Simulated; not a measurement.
# Tl6IO2, PBEsol: a self-consistent calculation at fixed positions

Program: an electronic-structure code (development build), plane waves with its own PAW datasets. The cell is a crystal's, with a point defect. It was generated, and needn't be a real material.

## Input

Lengths are in Å, energies in eV and positions fractional. Keys for the starting density, mixing and convergence are left out.

```yaml
crystal:
  lattice:
    - [3.650217, 6.335514, 0.12947]
    - [-3.668313, 6.345962, 0.184481]
    - [-0.048954, 0.161304, 6.736189]
  atoms:
    - { symbol: Tl, position: [0.11575, 0.137039, 0.230802] }
    - { symbol: Tl, position: [0.789373, 0.337724, 0.741908] }
    - { symbol: Tl, position: [0.63966, 0.173804, 0.305018] }
    - { symbol: Tl, position: [0.806356, 0.856961, 0.751456] }
    - { symbol: Tl, position: [0.145766, 0.658538, 0.232461] }
    - { symbol: Tl, position: [0.2767, 0.837014, 0.761598] }
    - { symbol: I, position: [0.679603, 0.714405, 0.212572] }
    - { symbol: O, position: [0.011373, 0.029163, 0.015364] }
    - { symbol: O, position: [0.958454, 0.031643, 0.529896] }
kpoints:
  mp_grid: { grid: [3, 3, 3], shift: [0.0, 0.0, 0.0] }
magnetization:
  spin_polarized: false
scf:
  occupations: { method: fermi_dirac }
  lower_state_search: "off"
hamiltonian:
  pseudopotentials: { kind: paw }
  xc: pbesol
basis:
  ecutwfc: 420
```

## Result

- Free energy: -76325.4167 eV per cell, -8480.6019 eV per atom (its zero depends on the PAW datasets)
- Energy extrapolated to zero smearing: -76325.3642 eV per cell
- Valence electrons: 107
- k-points at the start of the run: 14
- Spin: not polarised

Electrons near each atom are the smooth valence density's integral over a sphere (radii in Å: Tl 1.40, I 1.40, O 0.95). The spheres may overlap, only waves up to 11 Å⁻¹ are summed, and the values aren't ionic charges.

| Atom | Electrons |
|---|---|
| Tl 1 | 11.38 |
| Tl 2 | 11.16 |
| Tl 3 | 11.16 |
| Tl 4 | 11.17 |
| Tl 5 | 11.14 |
| Tl 6 | 11.18 |
| I 7 | 15.05 |
| O 8 | 5.55 |
| O 9 | 5.47 |

Long-wave Fourier components of the smooth valence density, as its integral over the cell times exp(-iG·r), in electrons:

| h k l | d, Å | Re | Im |
|---|---|---|---|
| 0 0 1 | 6.730 | 2.71 | -13.5 |
| 0 1 0 | 6.343 | 21.0 | 12.1 |
| 1 1 0 | 6.335 | 17.4 | -6.59 |
| 1 0 0 | 6.331 | 17.4 | 17.1 |
| 1 1 1 | 4.729 | 1.25 | 6.58 |
| 0 1 1 | 4.704 | -3.59 | 11.3 |
| 1 0 1 | 4.638 | -2.30 | -1.19 |
| 1 0 -1 | 4.585 | 6.78 | -6.91 |
| 0 1 -1 | 4.533 | 0.93 | 3.01 |
| 1 1 -1 | 4.505 | -7.75 | -19.8 |
| 1 2 0 | 3.662 | 4.09 | -14.9 |
| 1 -1 0 | 3.659 | 5.28 | 1.09 |
| 2 1 0 | 3.654 | 7.03 | -13.8 |
| 0 0 2 | 3.365 | -44.7 | -5.74 |

This state isn't known to be the ground state.
